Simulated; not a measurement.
# Pd4Sn2Tm2, a composed functional: a self-consistent calculation at fixed positions

Program: an electronic-structure code (development build), plane waves with its own PAW datasets. The cell is strained, with displaced atoms. It was generated, and needn't be a real material.

## Input

Lengths are in Å, energies in eV and positions fractional. Keys for the starting density, mixing and convergence are left out.

```yaml
crystal:
  lattice:
    - [-3.350596, -7.3e-05, 3.35713]
    - [3.350564, 0.001775, 3.357098]
    - [0.001849, 6.708431, 0.001702]
  atoms:
    - { symbol: Pd, position: [0.971954, 0.538667, 0.235328] }
    - { symbol: Pd, position: [0.495343, 0.964422, 0.725297] }
    - { symbol: Pd, position: [0.968503, 0.519152, 0.722093] }
    - { symbol: Pd, position: [0.483226, 0.021547, 0.282442] }
    - { symbol: Sn, position: [0.013269, 0.031124, 0.008785] }
    - { symbol: Sn, position: [0.503568, 0.478977, 0.521144] }
    - { symbol: Tm, position: [0.032742, 0.946658, 0.494367] }
    - { symbol: Tm, position: [0.477646, 0.488657, 0.995703] }
kpoints:
  mp_grid: { grid: [4, 4, 3], shift: [0.0, 0.0, 0.5] }
magnetization:
  spin_polarized: false
scf:
  occupations: { method: fermi_dirac, width: 0.0205 }
  lower_state_search: "off"
hamiltonian:
  pseudopotentials: { kind: paw }
  xc: { exchange: rpbe, correlation: lda }
basis:
  ecutwfc: 420
```

## Result

- Free energy: -66319.1819 eV per cell, -8289.8977 eV per atom (its zero depends on the PAW datasets)
- Energy extrapolated to zero smearing: -66319.1420 eV per cell
- Valence electrons: 146
- k-points at the start of the run: 26
- Spin: not polarised

Electrons near each atom are the smooth valence density's integral over a sphere (radii in Å: Pd 1.40, Sn 1.40, Tm 1.40). The spheres may overlap, only waves up to 11 Å⁻¹ are summed, and the values aren't ionic charges.

| Atom | Electrons |
|---|---|
| Pd 1 | 17.41 |
| Pd 2 | 17.46 |
| Pd 3 | 17.49 |
| Pd 4 | 17.45 |
| Sn 5 | 12.32 |
| Sn 6 | 12.46 |
| Tm 7 | 21.23 |
| Tm 8 | 21.01 |

Long-wave Fourier components of the smooth valence density, as its integral over the cell times exp(-iG·r), in electrons:

| h k l | d, Å | Re | Im |
|---|---|---|---|
| 0 0 1 | 6.708 | -7.13 | 0.74 |
| 1 0 0 | 4.743 | -0.66 | -3.76 |
| 0 1 0 | 4.743 | -1.07 | 8.14 |
| 0 1 1 | 3.874 | -22.0 | -11.1 |
| 1 0 -1 | 3.873 | -10.5 | 3.58 |
| 1 0 1 | 3.873 | -13.3 | -3.12 |
| 0 1 -1 | 3.871 | -16.3 | -4.74 |
| 1 1 0 | 3.357 | 0.17 | 1.28 |
| 0 0 2 | 3.354 | 2.87 | -6.81 |
| 1 -1 0 | 3.351 | 0.40 | -17.7 |
| 1 1 1 | 3.003 | 9.37 | -0.33 |
| 1 1 -1 | 3.002 | -0.04 | -2.17 |
| 1 -1 -1 | 2.998 | 13.6 | 11.8 |
| 1 -1 1 | 2.997 | 1.13 | 11.9 |

This state isn't known to be the ground state.
